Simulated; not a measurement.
# Mn2Sn2Ir2, PBE with spin-orbit coupling: a self-consistent calculation at fixed positions

Program: an electronic-structure code (development build), plane waves with its own PAW datasets. The cell is strained, with displaced atoms. It was generated, and needn't be a real material.

## Input

Lengths are in Å, energies in eV and positions fractional. Keys for the starting density, mixing and convergence are left out.

```yaml
crystal:
  lattice:
    - [-3.063945, 6.197212, 3.050682]
    - [3.125461, 0.033427, 3.045345]
    - [3.081903, 3.069093, 0.076985]
  atoms:
    - { symbol: Mn, position: [0.001424, 3.6e-05, 0.000721] }
    - { symbol: Mn, position: [0.496205, 0.496859, 0.000495] }
    - { symbol: Sn, position: [0.125586, 0.382166, 0.240352] }
    - { symbol: Sn, position: [0.624618, 0.865972, 0.252999] }
    - { symbol: Ir, position: [0.249525, 0.745593, 0.500641] }
    - { symbol: Ir, position: [0.748925, 0.242597, 0.5065] }
kpoints:
  mp_grid: { grid: [3, 5, 5], shift: [0.5, 0.5, 0.5] }
magnetization:
  noncollinear: true
  spin_orbit: true
scf:
  occupations: { method: fermi_dirac }
hamiltonian:
  pseudopotentials: { kind: paw_fr }
  xc: pbe
basis:
  ecutwfc: 420
```

## Result

- Free energy: -43780.4592 eV per cell, -7296.7432 eV per atom (its zero depends on the PAW datasets)
- Energy extrapolated to zero smearing: -43780.1976 eV per cell
- Valence electrons: 92
- k-points at the start of the run: 38
- Spin: spinor wavefunctions, with every site's spin moment under 0.01 μB

Electrons near each atom are the smooth valence density's integral over a sphere (radii in Å: Mn 1.40, Sn 1.40, Ir 1.40). The spheres may overlap, only waves up to 11 Å⁻¹ are summed, and the values aren't ionic charges.

| Atom | Electrons |
|---|---|
| Mn 1 | 14.31 |
| Mn 2 | 14.31 |
| Sn 3 | 12.69 |
| Sn 4 | 12.68 |
| Ir 5 | 15.89 |
| Ir 6 | 15.88 |

Long-wave Fourier components of the smooth valence density, as the integral over the cell of the density times exp(-iG·r), in electrons:

| h k l | d, Å | Re | Im |
|---|---|---|---|
| 1 0 0 | 7.072 | -0.11 | -0.51 |
| 0 1 1 | 3.743 | 0.36 | -0.09 |
| 1 0 1 | 3.663 | 0.12 | -0.88 |
| 0 1 0 | 3.642 | -0.47 | 0.46 |
| 1 1 1 | 3.584 | -0.76 | 18.5 |
| 2 0 0 | 3.536 | -0.23 | -18.3 |
| 1 -1 0 | 3.531 | -0.05 | 19.1 |
| 0 0 1 | 3.465 | 0.33 | -17.7 |
| 1 -1 -1 | 3.088 | 24.8 | 0.30 |
| 2 0 1 | 3.075 | 24.7 | -0.36 |
| 1 1 0 | 3.007 | 24.2 | 1.11 |
| 2 1 1 | 2.837 | 0.11 | -1.06 |
| 2 -1 0 | 2.829 | -0.59 | 0.03 |
| 1 0 -1 | 2.752 | 0.83 | -0.76 |

A later search on this cell and these settings reached a state 449 meV per atom lower, so the state above isn't the ground state.
